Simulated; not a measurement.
# Os4S8, r2SCAN: a self-consistent calculation at fixed positions

Program: an electronic-structure code (development build), plane waves with its own PAW datasets. The cell matches entry 1538838 of the Crystallography Open Database, at 0.961 times its volume per atom.

## Input

Lengths are in Å, energies in eV and positions fractional. Keys for the starting density, mixing and convergence are left out.

```yaml
crystal:
  lattice:
    - [5.54464854, 0.0, 0.0]
    - [0.0, 5.54464854, 0.0]
    - [0.0, 0.0, 5.54464854]
  atoms:
    - { symbol: Os, position: [0.0, 0.0, 0.0] }
    - { symbol: Os, position: [0.5, 0.0, 0.5] }
    - { symbol: Os, position: [0.5, 0.5, 0.0] }
    - { symbol: Os, position: [0.0, 0.5, 0.5] }
    - { symbol: S, position: [0.375, 0.375, 0.375] }
    - { symbol: S, position: [0.125, 0.625, 0.875] }
    - { symbol: S, position: [0.875, 0.125, 0.625] }
    - { symbol: S, position: [0.625, 0.875, 0.125] }
    - { symbol: S, position: [0.625, 0.625, 0.625] }
    - { symbol: S, position: [0.875, 0.375, 0.125] }
    - { symbol: S, position: [0.125, 0.875, 0.375] }
    - { symbol: S, position: [0.375, 0.125, 0.875] }
kpoints:
  mp_grid: { grid: [3, 3, 3], shift: [0.0, 0.0, 0.0] }
magnetization:
  spin_polarized: false
scf:
  occupations: { method: fermi_dirac, width: 0.0811 }
  lower_state_search: "off"
hamiltonian:
  pseudopotentials: { kind: paw }
  xc: r2scan
basis:
  ecutwfc: 500
```

## Result

- Free energy: -52842.2076 eV per cell, -4403.5173 eV per atom (its zero depends on the PAW datasets)
- Energy extrapolated to zero smearing: -52842.1968 eV per cell
- Valence electrons: 112
- k-points at the start of the run: 4
- Spin: not polarised

Electrons near each atom are the smooth valence density's integral over a sphere (radii in Å: Os 1.40, S 1.32). The spheres may overlap, only waves up to 11 Å⁻¹ are summed, and the values aren't ionic charges.

| Atom | Electrons |
|---|---|
| Os 1 | 15.52 |
| Os 2 | 15.52 |
| Os 3 | 15.52 |
| Os 4 | 15.52 |
| S 5 | 5.79 |
| S 6 | 5.79 |
| S 7 | 5.79 |
| S 8 | 5.79 |
| S 9 | 5.79 |
| S 10 | 5.79 |
| S 11 | 5.79 |
| S 12 | 5.79 |

Long-wave Fourier components of the smooth valence density, as its integral over the cell times exp(-iG·r), in electrons:

| h k l | d, Å | Re | Im |
|---|---|---|---|
| 1 1 1 | 3.201 | 30.9 | 0.00 |
| 1 1 -1 | 3.201 | 30.9 | 0.00 |
| 1 -1 1 | 3.201 | 30.9 | 0.00 |
| 1 -1 -1 | 3.201 | 30.9 | 0.00 |
| 0 0 2 | 2.772 | 33.6 | 0.00 |
| 0 2 0 | 2.772 | 33.6 | 0.00 |
| 2 0 0 | 2.772 | 33.6 | 0.00 |
| 0 2 1 | 2.480 | 9.62 | 0.00 |
| 0 2 -1 | 2.480 | -9.62 | 0.00 |
| 1 0 2 | 2.480 | 9.62 | 0.00 |
| 1 0 -2 | 2.480 | -9.62 | 0.00 |
| 2 1 0 | 2.480 | 9.62 | 0.00 |
| 2 -1 0 | 2.480 | -9.62 | 0.00 |
| 1 1 2 | 2.264 | -5.37 | 0.00 |

This state isn't known to be the ground state.
